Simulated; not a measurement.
# Mn2C2Ga6, r2SCAN: a self-consistent calculation at fixed positions

Program: an electronic-structure code (development build), plane waves with its own PAW datasets. The cell is a slab in vacuum. It was generated, and needn't be a real material.

## Input

Lengths are in Å, energies in eV and positions fractional. Keys for the starting density, mixing and convergence are left out.

```yaml
crystal:
  lattice:
    - [7.125381, 0.0, 0.0]
    - [0.021736, 5.814814, 0.0]
    - [0.0, 0.0, 20.28129817]
  atoms:
    - { symbol: Mn, position: [0.876192, 0.815196, 0.47010906], spin: 4.5 }
    - { symbol: Mn, position: [0.374427, 0.312463, 0.46798544], spin: 4.5 }
    - { symbol: C, position: [0.465661, 0.811879, 0.58072482], spin: 0.0 }
    - { symbol: C, position: [0.963105, 0.313711, 0.57919528], spin: 0.0 }
    - { symbol: Ga, position: [0.464937, 0.084942, 0.57918608], spin: 0.0 }
    - { symbol: Ga, position: [0.703746, 0.185065, 0.4193622], spin: 0.0 }
    - { symbol: Ga, position: [0.555415, 0.679015, 0.51950461], spin: 0.0 }
    - { symbol: Ga, position: [0.962123, 0.041708, 0.58089468], spin: 0.0 }
    - { symbol: Ga, position: [0.052413, 0.448646, 0.52134625], spin: 0.0 }
    - { symbol: Ga, position: [0.201043, 0.954883, 0.41910532], spin: 0.0 }
kpoints:
  mp_grid: { grid: [3, 3, 1], shift: [0.5, 0.0, 0.0] }
magnetization:
  spin_polarized: true
  magnetic_field: 8.87
scf:
  occupations: { method: fermi_dirac }
hamiltonian:
  pseudopotentials: { kind: paw }
  xc: r2scan
efield:
  axis: 3
  dipole_correction: true
  amplitude: -0.09
basis:
  ecutwfc: 500
```

## Result

- Free energy: -31034.2321 eV per cell, -3103.4232 eV per atom (its zero depends on the PAW datasets)
- Energy extrapolated to zero smearing: -31034.1626 eV per cell
- Valence electrons: 116
- k-points at the start of the run: 5
- Spin: collinear
- Total spin moment of the cell: about 8.1 μB

Electrons near each atom are the smooth valence density's integral over a sphere (radii in Å: Mn 1.40, C 1.06, Ga 1.40). The spheres may overlap, only waves up to 11 Å⁻¹ are summed, and the values aren't ionic charges. The spin moments are the program's own, from other spheres that don't overlap.

| Atom | Electrons | Spin moment, μB |
|---|---|---|
| Mn 1 | 13.99 | 3.98 |
| Mn 2 | 13.99 | 3.96 |
| C 3 | 4.27 | 0.07 |
| C 4 | 4.37 | 0.04 |
| Ga 5 | 12.67 | -0.01 |
| Ga 6 | 11.67 | -0.04 |
| Ga 7 | 12.79 | 0.00 |
| Ga 8 | 12.69 | -0.01 |
| Ga 9 | 12.90 | 0.00 |
| Ga 10 | 11.68 | -0.05 |

Long-wave Fourier components of the smooth valence density, as its integral over the cell times exp(-iG·r), in electrons:

| h k l | d, Å | Re | Im |
|---|---|---|---|
| 0 0 1 | 20.281 | -107 | 1.39 |
| 0 0 2 | 10.141 | 81.4 | -1.93 |
| 1 0 0 | 7.125 | 0.32 | 0.43 |
| 0 0 3 | 6.760 | -48.1 | 1.15 |
| 1 0 1 | 6.723 | -0.52 | -0.22 |
| 1 0 -1 | 6.723 | 0.00 | -0.61 |
| 1 0 2 | 5.830 | 0.56 | 0.05 |
| 1 0 -2 | 5.830 | -0.33 | 0.71 |
| 0 1 0 | 5.815 | 20.7 | -9.43 |
| 0 1 1 | 5.590 | -16.6 | 7.78 |
| 0 1 -1 | 5.590 | -15.9 | 7.06 |
| 0 0 4 | 5.070 | 15.6 | 0.82 |
| 0 1 2 | 5.044 | 5.00 | -2.27 |
| 0 1 -2 | 5.044 | 3.45 | -1.83 |

This state isn't known to be the ground state.
